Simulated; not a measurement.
# Pb4Y2, HSE06: a self-consistent calculation at fixed positions

Program: an electronic-structure code (development build), plane waves with its own PAW datasets. The cell is strained, with displaced atoms. It was generated, and needn't be a real material.

## Input

Lengths are in Å, energies in eV and positions fractional. Keys for the starting density, mixing and convergence are left out.

```yaml
crystal:
  lattice:
    - [4.479899, 0.014403, -0.003995]
    - [2.213897, -8.043383, -0.024683]
    - [0.003907, -0.012266, -4.435831]
  atoms:
    - { symbol: Pb, position: [0.424621, 0.140657, 0.742641] }
    - { symbol: Pb, position: [0.561671, 0.861264, 0.255226] }
    - { symbol: "Y", position: [0.068533, 0.800978, 0.726957] }
    - { symbol: "Y", position: [0.911065, 0.19549, 0.245466] }
    - { symbol: Pb, position: [0.756761, 0.481983, 0.732697] }
    - { symbol: Pb, position: [0.259099, 0.495671, 0.259198] }
kpoints:
  mp_grid: { grid: [3, 1, 2], shift: [0, 0, 0] }
magnetization:
  spin_polarized: false
scf:
  occupations: { method: fermi_dirac }
hamiltonian:
  pseudopotentials: { kind: paw }
  xc: hse06
basis:
  ecutwfc: 420
```

## Result

The hybrid ran on the mesh above. Its free energy and density were then corrected to a 4×3×4 mesh, by adding the change that a PBE run showed between the two meshes.

- Free energy: -55345.0339 eV per cell, -9224.1723 eV per atom (its zero depends on the PAW datasets)
- Valence electrons: 78
- k-points at the start of the run: 4
- Spin: not polarised

Electrons near each atom are the smooth valence density's integral over a sphere (radii in Å: Pb 1.40, Y 1.40). The spheres may overlap, only waves up to 11 Å⁻¹ are summed, and the values aren't ionic charges.

| Atom | Electrons |
|---|---|
| Pb 1 | 12.16 |
| Pb 2 | 12.17 |
| Y 3 | 8.82 |
| Y 4 | 8.86 |
| Pb 5 | 12.13 |
| Pb 6 | 12.13 |

Long-wave Fourier components of the smooth valence density, as its integral over the cell times exp(-iG·r), in electrons:

| h k l | d, Å | Re | Im |
|---|---|---|---|
| 0 1 0 | 8.050 | -2.75 | -1.80 |
| 0 0 1 | 4.436 | -3.39 | -0.15 |
| 1 0 0 | 4.323 | -5.64 | 0.07 |
| 1 1 0 | 4.309 | -6.48 | 0.13 |
| 0 2 0 | 4.025 | 4.53 | 2.48 |
| 0 1 1 | 3.894 | 3.55 | -1.04 |
| 0 1 -1 | 3.876 | -1.87 | -0.72 |
| 1 -1 0 | 3.450 | -6.99 | -0.24 |
| 1 2 0 | 3.428 | -10.5 | -0.71 |
| 1 0 1 | 3.096 | -4.01 | 1.39 |
| 1 1 1 | 3.096 | 1.60 | -0.83 |
| 1 0 -1 | 3.096 | 3.91 | -1.24 |
| 1 1 -1 | 3.086 | -1.49 | 0.23 |
| 0 2 1 | 2.989 | 6.60 | -1.12 |

This state isn't known to be the ground state.
